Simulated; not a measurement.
# Th2Mg4, a composed functional: a self-consistent calculation at fixed positions

Program: an electronic-structure code (development build), plane waves with its own PAW datasets. The cell is disordered. It was generated, and needn't be a real material.

## Input

Lengths are in Å, energies in eV and positions fractional. Keys for the starting density, mixing and convergence are left out.

```yaml
crystal:
  lattice:
    - [4.975379, -0.238556, 0.977371]
    - [0.292737, 5.763771, 0.982055]
    - [-1.382369, 0.158147, 5.33383]
  atoms:
    - { symbol: Th, position: [0.275229, 0.594598, 0.130644] }
    - { symbol: Th, position: [0.470757, 0.194455, 0.777725] }
    - { symbol: Mg, position: [0.498408, 0.723959, 0.617394] }
    - { symbol: Mg, position: [0.773084, 0.875282, 0.217462] }
    - { symbol: Mg, position: [0.984294, 0.911658, 0.672564] }
    - { symbol: Mg, position: [0.946529, 0.469115, 0.585051] }
kpoints:
  mp_grid: { grid: [4, 3, 4], shift: [0.5, 0.5, 0.5] }
magnetization:
  spin_polarized: false
scf:
  occupations: { method: fermi_dirac, width: 0.085 }
  lower_state_search: "off"
hamiltonian:
  pseudopotentials: { kind: paw }
  xc: { exchange: b88, correlation: pbe }
basis:
  ecutwfc: 420
```

## Result

- Free energy: -34268.6914 eV per cell, -5711.4486 eV per atom (its zero depends on the PAW datasets)
- Energy extrapolated to zero smearing: -34268.6239 eV per cell
- Valence electrons: 64
- k-points at the start of the run: 24
- Spin: not polarised

Electrons near each atom are the smooth valence density's integral over a sphere (radii in Å: Th 1.40, Mg 1.40). The spheres may overlap, only waves up to 11 Å⁻¹ are summed, and the values aren't ionic charges.

| Atom | Electrons |
|---|---|
| Th 1 | 8.58 |
| Th 2 | 8.61 |
| Mg 3 | 9.28 |
| Mg 4 | 9.10 |
| Mg 5 | 9.17 |
| Mg 6 | 9.15 |

Long-wave Fourier components of the smooth valence density, as its integral over the cell times exp(-iG·r), in electrons:

| h k l | d, Å | Re | Im |
|---|---|---|---|
| 0 1 0 | 5.754 | -0.48 | 14.8 |
| 0 0 1 | 5.412 | -9.32 | 11.6 |
| 1 0 0 | 5.061 | 0.43 | 2.98 |
| 0 1 1 | 4.354 | 8.64 | -2.28 |
| 1 1 0 | 3.892 | -2.85 | 8.52 |
| 1 0 -1 | 3.829 | -8.19 | -4.39 |
| 1 -1 0 | 3.715 | 3.49 | 7.43 |
| 0 1 -1 | 3.629 | -1.52 | -4.62 |
| 1 0 1 | 3.577 | -2.53 | -4.81 |
| 1 -1 -1 | 3.333 | -8.05 | 2.14 |
| 1 1 1 | 3.269 | 9.75 | 13.1 |
| 1 1 -1 | 3.060 | -4.68 | 6.86 |
| 0 2 0 | 2.877 | 1.70 | 8.27 |
| 1 -1 1 | 2.849 | 10.3 | -2.64 |

This state isn't known to be the ground state.
